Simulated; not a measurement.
# K4Cu4O8, PBE +U: a self-consistent calculation at fixed positions

Program: an electronic-structure code (development build), plane waves with its own PAW datasets. The cell matches entry 1527505 of the Crystallography Open Database, at 1.001 times its volume per atom.

## Input

Lengths are in Å, energies in eV and positions fractional. Keys for the starting density, mixing and convergence are left out.

```yaml
crystal:
  lattice:
    - [4.37195055, 0.0, 0.0]
    - [2.18597527, -5.87762231, -5.42241922]
    - [2.18597527, 5.87762231, -5.42241922]
  atoms:
    - { symbol: K, position: [0.125, 0.575, 0.175] }
    - { symbol: K, position: [0.625, 0.075, 0.675] }
    - { symbol: K, position: [0.375, 0.925, 0.325] }
    - { symbol: K, position: [0.875, 0.425, 0.825] }
    - { symbol: Cu, position: [0.125, 0.875, 0.875] }
    - { symbol: Cu, position: [0.625, 0.375, 0.375] }
    - { symbol: Cu, position: [0.375, 0.625, 0.625] }
    - { symbol: Cu, position: [0.875, 0.125, 0.125] }
    - { symbol: O, position: [0.0, 0.894, 0.106] }
    - { symbol: O, position: [0.5, 0.394, 0.606] }
    - { symbol: O, position: [0.25, 0.856, 0.644] }
    - { symbol: O, position: [0.75, 0.356, 0.144] }
    - { symbol: O, position: [0.0, 0.106, 0.894] }
    - { symbol: O, position: [0.5, 0.606, 0.394] }
    - { symbol: O, position: [0.25, 0.644, 0.856] }
    - { symbol: O, position: [0.75, 0.144, 0.356] }
kpoints:
  mp_grid: { grid: [5, 3, 3], shift: [0.0, 0.0, 0.0] }
magnetization:
  spin_polarized: true
scf:
  occupations: { method: fermi_dirac }
hamiltonian:
  pseudopotentials: { kind: paw }
  xc: pbe
  hubbard:
    projectors: all-electron-ortho-atomic
    sites: [{ species: Cu, l: d, u: 4.93, j: 0.65 }]
basis:
  ecutwfc: 420
```

## Result

- Free energy: -37182.9216 eV per cell, -2323.9326 eV per atom (its zero depends on the PAW datasets)
- Energy extrapolated to zero smearing: -37182.9183 eV per cell
- Valence electrons: 160
- k-points at the start of the run: 16
- Spin: collinear, with every site's spin moment under 0.01 μB

Electrons near each atom are the smooth valence density's integral over a sphere (radii in Å: K 1.40, Cu 1.40, O 0.95). The spheres may overlap, only waves up to 11 Å⁻¹ are summed, and the values aren't ionic charges.

| Atom | Electrons |
|---|---|
| K 1 | 7.88 |
| K 2 | 7.88 |
| K 3 | 7.88 |
| K 4 | 7.88 |
| Cu 5 | 19.79 |
| Cu 6 | 19.79 |
| Cu 7 | 19.79 |
| Cu 8 | 19.79 |
| O 9 | 5.61 |
| O 10 | 5.61 |
| O 11 | 5.61 |
| O 12 | 5.61 |
| O 13 | 5.61 |
| O 14 | 5.61 |
| O 15 | 5.61 |
| O 16 | 5.61 |

Long-wave Fourier components of the smooth valence density, as its integral over the cell times exp(-iG·r), in electrons:

| h k l | d, Å | Re | Im |
|---|---|---|---|
| 0 1 -1 | 5.878 | 56.3 | 0.00 |
| 1 0 1 | 4.098 | 89.4 | 0.00 |
| 1 1 0 | 4.098 | 89.4 | 0.00 |
| 0 0 2 | 3.986 | -14.7 | 0.00 |
| 0 2 0 | 3.986 | 14.7 | 0.00 |
| 1 0 -1 | 3.269 | 20.8 | 0.00 |
| 1 1 2 | 3.269 | 20.8 | 0.00 |
| 1 2 1 | 3.269 | -20.8 | 0.00 |
| 1 -1 0 | 3.269 | -20.8 | 0.00 |
| 0 2 -2 | 2.939 | 31.4 | 0.00 |
| 1 2 -1 | 2.918 | 58.1 | 0.00 |
| 1 -1 2 | 2.918 | 58.1 | 0.00 |
| 0 2 2 | 2.711 | -39.7 | 0.00 |
| 0 1 -3 | 2.584 | 16.6 | 0.00 |

This state isn't known to be the ground state.
